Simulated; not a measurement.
# NiCa2N2, PBEsol: a self-consistent calculation at fixed positions

Program: an electronic-structure code (development build), plane waves with its own PAW datasets. The cell is strained, with displaced atoms. It was generated, and needn't be a real material.

## Input

Lengths are in Å, energies in eV and positions fractional. Keys for the starting density, mixing and convergence are left out.

```yaml
crystal:
  lattice:
    - [-0.005142, 3.650204, 0.069861]
    - [3.523315, -0.005142, -0.0121]
    - [1.77974, 1.703282, -6.143195]
  atoms:
    - { symbol: Ni, position: [0.021415, 0.993824, 0.00955] }
    - { symbol: Ca, position: [0.372021, 0.330597, 0.30458] }
    - { symbol: Ca, position: [0.655699, 0.665183, 0.695072] }
    - { symbol: "N", position: [0.16573, 0.138249, 0.711529] }
    - { symbol: "N", position: [0.856769, 0.897302, 0.28041] }
kpoints:
  mp_grid: { grid: [5, 5, 3], shift: [0.0, 0.5, 0.5] }
magnetization:
  spin_polarized: false
scf:
  occupations: { method: fermi_dirac }
  lower_state_search: "off"
hamiltonian:
  pseudopotentials: { kind: paw }
  xc: pbesol
basis:
  ecutwfc: 420
```

## Result

- Free energy: -10152.6402 eV per cell, -2030.5280 eV per atom (its zero depends on the PAW datasets)
- Energy extrapolated to zero smearing: -10152.5674 eV per cell
- Valence electrons: 48
- k-points at the start of the run: 38
- Spin: not polarised

Electrons near each atom are the smooth valence density's integral over a sphere (radii in Å: Ni 1.38, Ca 1.40, N 1.02). The spheres may overlap, only waves up to 11 Å⁻¹ are summed, and the values aren't ionic charges.

| Atom | Electrons |
|---|---|
| Ni 1 | 18.44 |
| Ca 2 | 8.61 |
| Ca 3 | 8.58 |
| N 4 | 4.73 |
| N 5 | 4.88 |

Long-wave Fourier components of the smooth valence density, as its integral over the cell times exp(-iG·r), in electrons:

| h k l | d, Å | Re | Im |
|---|---|---|---|
| 0 0 1 | 6.169 | 8.97 | -1.04 |
| 1 0 0 | 3.536 | 10.8 | -1.58 |
| 1 0 1 | 3.462 | 12.9 | -2.46 |
| 0 1 1 | 3.394 | 10.1 | -0.74 |
| 0 1 0 | 3.382 | 13.6 | -0.15 |
| 0 0 2 | 3.084 | -1.70 | -2.02 |
| 1 0 -1 | 2.783 | 17.0 | -1.28 |
| 0 1 2 | 2.684 | 16.5 | -0.54 |
| 1 0 2 | 2.678 | 17.0 | -3.97 |
| 0 1 -1 | 2.667 | 17.6 | 2.09 |
| 1 -1 0 | 2.538 | 27.2 | -2.82 |
| 1 1 1 | 2.531 | 27.4 | -3.51 |
| 1 -1 -1 | 2.373 | 7.75 | -1.19 |
| 1 1 0 | 2.360 | 7.56 | -0.69 |

This state isn't known to be the ground state.
